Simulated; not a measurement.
# Ga8Se8Zr8, PBE: a self-consistent calculation at fixed positions

Program: an electronic-structure code (development build), plane waves with its own PAW datasets. The cell is disordered. It was generated, and needn't be a real material.

## Input

Lengths are in Å, energies in eV and positions fractional. Keys for the starting density, mixing and convergence are left out.

```yaml
crystal:
  lattice:
    - [8.029327, 1.074304, -1.607421]
    - [0.841128, 7.473894, 0.416442]
    - [-0.519513, -1.072495, 7.938441]
  atoms:
    - { symbol: Ga, position: [0.891687, 0.125596, 0.635831] }
    - { symbol: Ga, position: [0.82569, 0.859113, 0.446898] }
    - { symbol: Ga, position: [0.747447, 0.134647, 0.00422] }
    - { symbol: Ga, position: [0.52862, 0.342345, 0.685611] }
    - { symbol: Ga, position: [0.492139, 0.007479, 0.866454] }
    - { symbol: Ga, position: [0.251623, 0.726308, 0.530255] }
    - { symbol: Ga, position: [0.204306, 0.038681, 0.660669] }
    - { symbol: Ga, position: [0.45702, 0.333228, 0.964854] }
    - { symbol: Se, position: [0.262189, 0.909448, 0.950585] }
    - { symbol: Se, position: [0.77043, 0.454179, 0.023927] }
    - { symbol: Se, position: [0.544171, 0.739568, 0.473736] }
    - { symbol: Se, position: [0.629502, 0.014775, 0.625361] }
    - { symbol: Se, position: [0.788269, 0.479059, 0.3446] }
    - { symbol: Se, position: [0.409666, 0.628889, 0.827483] }
    - { symbol: Se, position: [0.819338, 0.148659, 0.320376] }
    - { symbol: Se, position: [0.180769, 0.450157, 0.744518] }
    - { symbol: Zr, position: [0.466099, 0.18096, 0.275792] }
    - { symbol: Zr, position: [0.935371, 0.842641, 0.857106] }
    - { symbol: Zr, position: [0.089204, 0.265774, 0.982028] }
    - { symbol: Zr, position: [0.80625, 0.499573, 0.69521] }
    - { symbol: Zr, position: [0.247854, 0.60617, 0.119008] }
    - { symbol: Zr, position: [0.148287, 0.995923, 0.279687] }
    - { symbol: Zr, position: [0.142813, 0.406544, 0.38726] }
    - { symbol: Zr, position: [0.589747, 0.77218, 0.145821] }
kpoints:
  mp_grid: { grid: [3, 3, 3], shift: [0.5, 0.5, 0.5] }
magnetization:
  spin_polarized: false
scf:
  occupations: { method: fermi_dirac }
  lower_state_search: "off"
hamiltonian:
  pseudopotentials: { kind: paw }
  xc: pbe
basis:
  ecutwfc: 420
```

## Result

- Free energy: -107484.3481 eV per cell, -4478.5145 eV per atom (its zero depends on the PAW datasets)
- Energy extrapolated to zero smearing: -107484.0721 eV per cell
- Valence electrons: 328
- k-points at the start of the run: 14
- Spin: not polarised

Electrons near each atom are the smooth valence density's integral over a sphere (radii in Å: Ga 1.40, Se 1.40, Zr 1.40). The spheres may overlap, only waves up to 11 Å⁻¹ are summed, and the values aren't ionic charges.

| Atom | Electrons |
|---|---|
| Ga 1 | 12.43 |
| Ga 2 | 12.23 |
| Ga 3 | 12.35 |
| Ga 4 | 12.25 |
| Ga 5 | 12.44 |
| Ga 6 | 12.20 |
| Ga 7 | 12.26 |
| Ga 8 | 12.53 |
| Se 9 | 15.46 |
| Se 10 | 15.25 |
| Se 11 | 15.17 |
| Se 12 | 15.40 |
| Se 13 | 15.30 |
| Se 14 | 15.44 |
| Se 15 | 15.37 |
| Se 16 | 15.25 |
| Zr 17 | 9.93 |
| Zr 18 | 10.04 |
| Zr 19 | 10.09 |
| Zr 20 | 10.08 |
| Zr 21 | 10.06 |
| Zr 22 | 9.99 |
| Zr 23 | 9.96 |
| Zr 24 | 10.12 |

Long-wave Fourier components of the smooth valence density, as its integral over the cell times exp(-iG·r), in electrons:

| h k l | d, Å | Re | Im |
|---|---|---|---|
| 1 0 0 | 7.764 | -21.8 | 10.9 |
| 0 0 1 | 7.721 | 0.97 | 29.0 |
| 0 1 0 | 7.334 | 8.92 | -10.8 |
| 1 0 -1 | 6.369 | -35.9 | -4.87 |
| 1 1 0 | 6.006 | 23.4 | -10.7 |
| 0 1 -1 | 5.384 | -9.68 | -18.4 |
| 1 1 -1 | 5.353 | 25.8 | -7.29 |
| 0 1 1 | 5.253 | -11.4 | -12.5 |
| 1 0 1 | 4.875 | 11.1 | -32.7 |
| 1 -1 0 | 4.843 | -21.4 | 20.8 |
| 1 -1 -1 | 4.403 | -5.41 | -22.8 |
| 1 1 1 | 4.300 | -8.57 | -0.40 |
| 2 0 -1 | 3.901 | 5.65 | -9.23 |
| 1 0 -2 | 3.885 | -8.81 | 7.01 |

This state isn't known to be the ground state.
